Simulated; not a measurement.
# Cd6Mg6, r2SCAN: a self-consistent calculation at fixed positions

Program: an electronic-structure code (development build), plane waves with its own PAW datasets. The cell is a slab in vacuum. It was generated, and needn't be a real material.

## Input

Lengths are in Å, energies in eV and positions fractional. Keys for the starting density, mixing and convergence are left out.

```yaml
crystal:
  lattice:
    - [3.163639, 0.0, 0.0]
    - [0.039433, 5.214354, 0.0]
    - [0.0, 0.0, 29.65954372]
  atoms:
    - { symbol: Cd, position: [0.06981, 0.168146, 0.29871535] }
    - { symbol: Cd, position: [0.993537, 0.155002, 0.46086962] }
    - { symbol: Cd, position: [0.929469, 0.205686, 0.62883261] }
    - { symbol: Cd, position: [0.924965, 0.897846, 0.36201015] }
    - { symbol: Cd, position: [0.936239, 0.886434, 0.52888569] }
    - { symbol: Cd, position: [0.856474, 0.833866, 0.71341434] }
    - { symbol: Mg, position: [0.534341, 0.733251, 0.28658566] }
    - { symbol: Mg, position: [0.466393, 0.674861, 0.46873562] }
    - { symbol: Mg, position: [0.45708, 0.699008, 0.62141956] }
    - { symbol: Mg, position: [0.390054, 0.269405, 0.38366851] }
    - { symbol: Mg, position: [0.532937, 0.362491, 0.53335593] }
    - { symbol: Mg, position: [0.461645, 0.337213, 0.70131244] }
kpoints:
  mp_grid: { grid: [6, 4, 1], shift: [0.5, 0.5, 0.0] }
magnetization:
  spin_polarized: false
scf:
  occupations: { method: gaussian, width: 0.013 }
  lower_state_search: "off"
hamiltonian:
  pseudopotentials: { kind: paw }
  xc: r2scan
efield:
  axis: 3
  dipole_correction: true
  amplitude: -0.155
basis:
  ecutwfc: 500
```

## Result

- Free energy: -61163.9186 eV per cell, -5096.9932 eV per atom (its zero depends on the PAW datasets)
- Energy extrapolated to zero smearing: -61163.9186 eV per cell
- Valence electrons: 180
- k-points at the start of the run: 12
- Spin: not polarised

Electrons near each atom are the smooth valence density's integral over a sphere (radii in Å: Cd 1.40, Mg 1.40). The spheres may overlap, only waves up to 11 Å⁻¹ are summed, and the values aren't ionic charges.

| Atom | Electrons |
|---|---|
| Cd 1 | 18.94 |
| Cd 2 | 19.02 |
| Cd 3 | 18.83 |
| Cd 4 | 19.04 |
| Cd 5 | 19.02 |
| Cd 6 | 18.69 |
| Mg 7 | 8.88 |
| Mg 8 | 9.08 |
| Mg 9 | 8.84 |
| Mg 10 | 9.08 |
| Mg 11 | 9.00 |
| Mg 12 | 8.92 |

Long-wave Fourier components of the smooth valence density, as its integral over the cell times exp(-iG·r), in electrons:

| h k l | d, Å | Re | Im |
|---|---|---|---|
| 0 0 1 | 29.660 | -115 | -1.43 |
| 0 0 2 | 14.830 | 0.58 | 3.07 |
| 0 0 3 | 9.886 | 37.6 | -2.15 |
| 0 0 4 | 7.415 | 8.87 | -1.58 |
| 0 0 5 | 5.932 | -45.1 | 2.24 |
| 0 1 0 | 5.214 | 39.9 | -7.50 |
| 0 1 1 | 5.136 | -33.0 | -3.47 |
| 0 1 -1 | 5.136 | -17.6 | 19.9 |
| 0 0 6 | 4.943 | 23.9 | 3.72 |
| 0 1 2 | 4.919 | 1.21 | 9.35 |
| 0 1 -2 | 4.919 | -3.19 | -19.2 |
| 0 1 3 | 4.612 | 15.4 | -11.5 |
| 0 1 -3 | 4.612 | 5.11 | -0.69 |
| 0 1 4 | 4.265 | 4.70 | 6.97 |

This state isn't known to be the ground state.
